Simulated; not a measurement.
# Ga2Ca2N2, PBE: a self-consistent calculation at fixed positions

Program: an electronic-structure code (development build), plane waves with its own PAW datasets. The cell matches entry 2106735 of the Crystallography Open Database, at 1.025 times its volume per atom.

## Input

Lengths are in Å, energies in eV and positions fractional. Keys for the starting density, mixing and convergence are left out.

```yaml
crystal:
  lattice:
    - [3.599485, 0.0, 0.0]
    - [0.0, 3.599485, 0.0]
    - [0.0, 0.0, 7.620422]
  atoms:
    - { symbol: Ga, position: [0.0, 0.5, 0.0839] }
    - { symbol: Ga, position: [0.5, 0.0, 0.9161] }
    - { symbol: Ca, position: [0.0, 0.5, 0.6503] }
    - { symbol: Ca, position: [0.5, 0.0, 0.3497] }
    - { symbol: "N", position: [0.0, 0.5, 0.33] }
    - { symbol: "N", position: [0.5, 0.0, 0.67] }
kpoints:
  mp_grid: { grid: [5, 5, 3], shift: [0.5, 0.5, 0.5] }
magnetization:
  spin_polarized: false
scf:
  occupations: { method: fermi_dirac }
  lower_state_search: "off"
hamiltonian:
  pseudopotentials: { kind: paw }
  xc: pbe
basis:
  ecutwfc: 420
```

## Result

- Free energy: -11972.1014 eV per cell, -1995.3502 eV per atom (its zero depends on the PAW datasets)
- Energy extrapolated to zero smearing: -11972.0935 eV per cell
- Valence electrons: 56
- k-points at the start of the run: 12
- Spin: not polarised

Electrons near each atom are the smooth valence density's integral over a sphere (radii in Å: Ga 1.40, Ca 1.40, N 1.02). The spheres may overlap, only waves up to 11 Å⁻¹ are summed, and the values aren't ionic charges.

| Atom | Electrons |
|---|---|
| Ga 1 | 12.24 |
| Ga 2 | 12.24 |
| Ca 3 | 8.59 |
| Ca 4 | 8.59 |
| N 5 | 4.80 |
| N 6 | 4.80 |

Long-wave Fourier components of the smooth valence density, as its integral over the cell times exp(-iG·r), in electrons:

| h k l | d, Å | Re | Im |
|---|---|---|---|
| 0 0 1 | 7.620 | 5.85 | 0.00 |
| 0 0 2 | 3.810 | 1.50 | 0.00 |
| 0 1 1 | 3.255 | 0.00 | 6.24 |
| 0 1 -1 | 3.255 | 0.00 | -6.24 |
| 1 0 1 | 3.255 | 0.00 | -6.24 |
| 1 0 -1 | 3.255 | 0.00 | 6.24 |
| 0 1 2 | 2.616 | 0.00 | 18.8 |
| 0 1 -2 | 2.616 | 0.00 | -18.8 |
| 1 0 2 | 2.616 | 0.00 | -18.8 |
| 1 0 -2 | 2.616 | 0.00 | 18.8 |
| 1 1 0 | 2.545 | -32.1 | 0.00 |
| 1 -1 0 | 2.545 | -32.1 | 0.00 |
| 0 0 3 | 2.540 | 15.4 | 0.00 |
| 1 1 1 | 2.414 | -5.70 | 0.00 |

This state isn't known to be the ground state.
